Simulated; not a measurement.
# F6LuRb2Cd, a composed functional: a self-consistent calculation at fixed positions

Program: an electronic-structure code (development build), plane waves with its own PAW datasets. The cell is a known structure type with other elements put in, at an estimated volume. It was generated, and needn't be a real material.

## Input

Lengths are in Å, energies in eV and positions fractional. Keys for the starting density, mixing and convergence are left out.

```yaml
crystal:
  lattice:
    - [0.0, 6.015743, 0.0]
    - [6.015743, 0.0, 0.0]
    - [3.007871, 3.007871, -4.403748]
  atoms:
    - { symbol: F, position: [0.231, 0.231, 0.538] }
    - { symbol: F, position: [0.769, 0.769, 0.462] }
    - { symbol: Lu, position: [0.0, 0.0, 0.0] }
    - { symbol: Rb, position: [0.75, 0.25, 0.5] }
    - { symbol: Rb, position: [0.25, 0.75, 0.5] }
    - { symbol: F, position: [0.221, 0.221, 0.0] }
    - { symbol: F, position: [0.221, 0.779, 0.0] }
    - { symbol: F, position: [0.779, 0.779, 0.0] }
    - { symbol: F, position: [0.779, 0.221, 0.0] }
    - { symbol: Cd, position: [0.5, 0.5, 0.0] }
kpoints:
  mp_grid: { grid: [2, 2, 3], shift: [0, 0, 0] }
magnetization:
  spin_polarized: false
scf:
  occupations: { method: fermi_dirac }
hamiltonian:
  pseudopotentials: { kind: paw }
  xc:
    exchange: hjs_pbesol
    correlation: pbesol
    exx: { coeff: 0.177, omega: 0.176 }
basis:
  ecutwfc: 420
```

## Result

The hybrid ran on the mesh above. Its free energy and density were then corrected to a 4×4×4 mesh, by adding the change that a PBEsol run showed between the two meshes.

- Free energy: -34112.9845 eV per cell, -3411.2984 eV per atom (its zero depends on the PAW datasets)
- Valence electrons: 105
- k-points at the start of the run: 6
- Spin: not polarised

Electrons near each atom are the smooth valence density's integral over a sphere (radii in Å: F 0.96, Lu 1.40, Rb 1.40, Cd 1.40). The spheres may overlap, only waves up to 11 Å⁻¹ are summed, and the values aren't ionic charges.

| Atom | Electrons |
|---|---|
| F 1 | 6.77 |
| F 2 | 6.77 |
| Lu 3 | 24.62 |
| Rb 4 | 7.47 |
| Rb 5 | 7.47 |
| F 6 | 6.83 |
| F 7 | 6.83 |
| F 8 | 6.83 |
| F 9 | 6.83 |
| Cd 10 | 18.66 |

Long-wave Fourier components of the smooth valence density, as its integral over the cell times exp(-iG·r), in electrons:

| h k l | d, Å | Re | Im |
|---|---|---|---|
| 0 1 0 | 4.968 | 10.5 | 0.00 |
| 0 1 1 | 4.968 | 10.5 | 0.00 |
| 1 0 0 | 4.968 | 10.5 | 0.00 |
| 1 0 1 | 4.968 | 10.5 | 0.00 |
| 0 0 1 | 4.404 | 37.8 | 0.00 |
| 1 1 1 | 4.254 | 38.1 | 0.00 |
| 1 -1 0 | 4.254 | 38.1 | 0.00 |
| 1 1 2 | 3.059 | 29.6 | 0.00 |
| 1 1 0 | 3.059 | 29.6 | 0.00 |
| 1 -1 1 | 3.059 | 29.6 | 0.00 |
| 1 -1 -1 | 3.059 | 29.6 | 0.00 |
| 0 2 1 | 3.008 | 29.6 | 0.00 |
| 2 0 1 | 3.008 | 29.6 | 0.00 |
| 0 1 2 | 2.638 | 3.83 | 0.00 |

This state isn't known to be the ground state.
